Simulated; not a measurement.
# Mg3I6, a composed functional: a self-consistent calculation at fixed positions

Program: an electronic-structure code (development build), plane waves with its own PAW datasets. The cell is a slab in vacuum. It was generated, and needn't be a real material.

## Input

Lengths are in Å, energies in eV and positions fractional. Keys for the starting density, mixing and convergence are left out.

```yaml
crystal:
  lattice:
    - [6.875328, 0.0, 0.0]
    - [-0.170534, -4.006737, 0.0]
    - [0.0, 0.0, 27.01014264]
  atoms:
    - { symbol: Mg, position: [0.993604, 0.75625, 0.35833411] }
    - { symbol: Mg, position: [0.991071, 0.307333, 0.49862492] }
    - { symbol: Mg, position: [0.952699, 0.861832, 0.63781384] }
    - { symbol: I, position: [0.231163, 0.282551, 0.40737288] }
    - { symbol: I, position: [0.23147, 0.836774, 0.5447596] }
    - { symbol: I, position: [0.197887, 0.364339, 0.6853034] }
    - { symbol: I, position: [0.741265, 0.253178, 0.3146966] }
    - { symbol: I, position: [0.733168, 0.802658, 0.4536912] }
    - { symbol: I, position: [0.709472, 0.36362, 0.58878651] }
kpoints:
  mp_grid: { grid: [3, 5, 1], shift: [0.0, 0.0, 0.0] }
magnetization:
  spin_polarized: false
scf:
  occupations: { method: fermi_dirac, width: 0.1173 }
  lower_state_search: "off"
hamiltonian:
  pseudopotentials: { kind: paw }
  xc: { exchange: { rpbe: 0.49, rpw86: 0.51 }, correlation: pbe }
efield:
  axis: 3
  dipole_correction: true
  amplitude: 0.017
basis:
  ecutwfc: 420
```

## Result

- Free energy: -51064.6737 eV per cell, -5673.8526 eV per atom (its zero depends on the PAW datasets)
- Energy extrapolated to zero smearing: -51064.6737 eV per cell
- Valence electrons: 132
- k-points at the start of the run: 8
- Spin: not polarised

Electrons near each atom are the smooth valence density's integral over a sphere (radii in Å: Mg 1.40, I 1.40). The spheres may overlap, only waves up to 11 Å⁻¹ are summed, and the values aren't ionic charges.

| Atom | Electrons |
|---|---|
| Mg 1 | 8.72 |
| Mg 2 | 8.77 |
| Mg 3 | 8.70 |
| I 4 | 15.13 |
| I 5 | 15.13 |
| I 6 | 15.10 |
| I 7 | 15.11 |
| I 8 | 15.13 |
| I 9 | 15.12 |

Long-wave Fourier components of the smooth valence density, as its integral over the cell times exp(-iG·r), in electrons:

| h k l | d, Å | Re | Im |
|---|---|---|---|
| 0 0 1 | 27.010 | -96.7 | -0.74 |
| 0 0 2 | 13.505 | 25.0 | 0.69 |
| 0 0 3 | 9.003 | 20.4 | 0.19 |
| 1 0 0 | 6.869 | 28.7 | 3.97 |
| 0 0 4 | 6.753 | -16.6 | -1.18 |
| 1 0 1 | 6.657 | -2.07 | 0.10 |
| 1 0 -1 | 6.657 | -38.1 | -5.32 |
| 1 0 2 | 6.123 | -6.36 | -0.63 |
| 1 0 -2 | 6.123 | 10.6 | 0.28 |
| 1 0 3 | 5.461 | -7.57 | -2.68 |
| 1 0 -3 | 5.461 | 26.3 | 6.48 |
| 0 0 5 | 5.402 | -5.23 | 1.48 |
| 1 0 4 | 4.815 | 15.7 | 4.27 |
| 1 0 -4 | 4.815 | -27.4 | -7.13 |

This state isn't known to be the ground state.
